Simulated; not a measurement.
# Tl2Ca4BrClO6, PBE: a self-consistent calculation at fixed positions

Program: an electronic-structure code (development build), plane waves with its own PAW datasets. The cell is a crystal's, with a point defect. It was generated, and needn't be a real material.

## Input

Lengths are in Å, energies in eV and positions fractional. Keys for the starting density, mixing and convergence are left out.

```yaml
crystal:
  lattice:
    - [3.994199, 0.065933, -0.021816]
    - [-1.939999, 3.327836, 0.02374]
    - [-0.104659, 0.071084, 18.251233]
  atoms:
    - { symbol: Tl, position: [0.712482, 0.410108, 0.748091] }
    - { symbol: Tl, position: [0.343387, 0.68712, 0.257482] }
    - { symbol: Ca, position: [0.301576, 0.691796, 0.618118] }
    - { symbol: Ca, position: [0.663536, 0.336322, 0.110354] }
    - { symbol: Ca, position: [0.34499, 0.706818, 0.888714] }
    - { symbol: Ca, position: [0.64582, 0.327143, 0.390596] }
    - { symbol: Br, position: [0.992076, 0.022751, 0.489294] }
    - { symbol: Cl, position: [0.062109, 0.982331, 0.997328] }
    - { symbol: O, position: [0.720264, 0.292807, 0.644746] }
    - { symbol: O, position: [0.446937, 0.701985, 0.133712] }
    - { symbol: O, position: [0.683512, 0.317423, 0.861103] }
    - { symbol: O, position: [0.304036, 0.692163, 0.366733] }
    - { symbol: O, position: [0.239704, 0.60903, 0.749921] }
    - { symbol: O, position: [0.643256, 0.348376, 0.249053] }
kpoints:
  mp_grid: { grid: [5, 5, 1], shift: [0.5, 0.5, 0.0] }
magnetization:
  spin_polarized: false
scf:
  occupations: { method: fermi_dirac }
  lower_state_search: "off"
hamiltonian:
  pseudopotentials: { kind: paw }
  xc: pbe
total_charge: 1
basis:
  ecutwfc: 420
```

## Result

- Free energy: -37439.5216 eV per cell, -2674.2515 eV per atom (its zero depends on the PAW datasets)
- Energy extrapolated to zero smearing: -37439.4367 eV per cell
- Valence electrons: 115
- k-points at the start of the run: 13
- Spin: not polarised

Electrons near each atom are the smooth valence density's integral over a sphere (radii in Å: Tl 1.40, Ca 1.40, Br 1.40, Cl 1.28, O 0.95). The spheres may overlap, only waves up to 11 Å⁻¹ are summed, and the values aren't ionic charges.

| Atom | Electrons |
|---|---|
| Tl 1 | 11.89 |
| Tl 2 | 11.44 |
| Ca 3 | 8.65 |
| Ca 4 | 8.68 |
| Ca 5 | 8.56 |
| Ca 6 | 8.61 |
| Br 7 | 6.14 |
| Cl 8 | 6.22 |
| O 9 | 5.72 |
| O 10 | 5.59 |
| O 11 | 5.63 |
| O 12 | 5.67 |
| O 13 | 5.72 |
| O 14 | 5.58 |

Long-wave Fourier components of the smooth valence density, as its integral over the cell times exp(-iG·r), in electrons:

| h k l | d, Å | Re | Im |
|---|---|---|---|
| 0 0 1 | 18.250 | -0.24 | 0.50 |
| 0 0 2 | 9.125 | -20.4 | 1.82 |
| 0 0 3 | 6.083 | 3.16 | -3.34 |
| 0 0 4 | 4.562 | -9.02 | 2.68 |
| 0 0 5 | 3.650 | -2.89 | -3.43 |
| 1 0 0 | 3.484 | -23.4 | 0.86 |
| 1 0 -1 | 3.426 | 0.23 | -7.83 |
| 1 0 1 | 3.418 | -6.17 | 9.98 |
| 1 -1 0 | 3.383 | -30.2 | -3.50 |
| 0 1 0 | 3.359 | -24.9 | 3.02 |
| 1 -1 -1 | 3.334 | 0.53 | 3.78 |
| 1 -1 1 | 3.318 | 6.69 | -7.53 |
| 0 1 1 | 3.308 | 4.14 | -2.26 |
| 0 1 -1 | 3.299 | -2.78 | 4.61 |

This state isn't known to be the ground state.
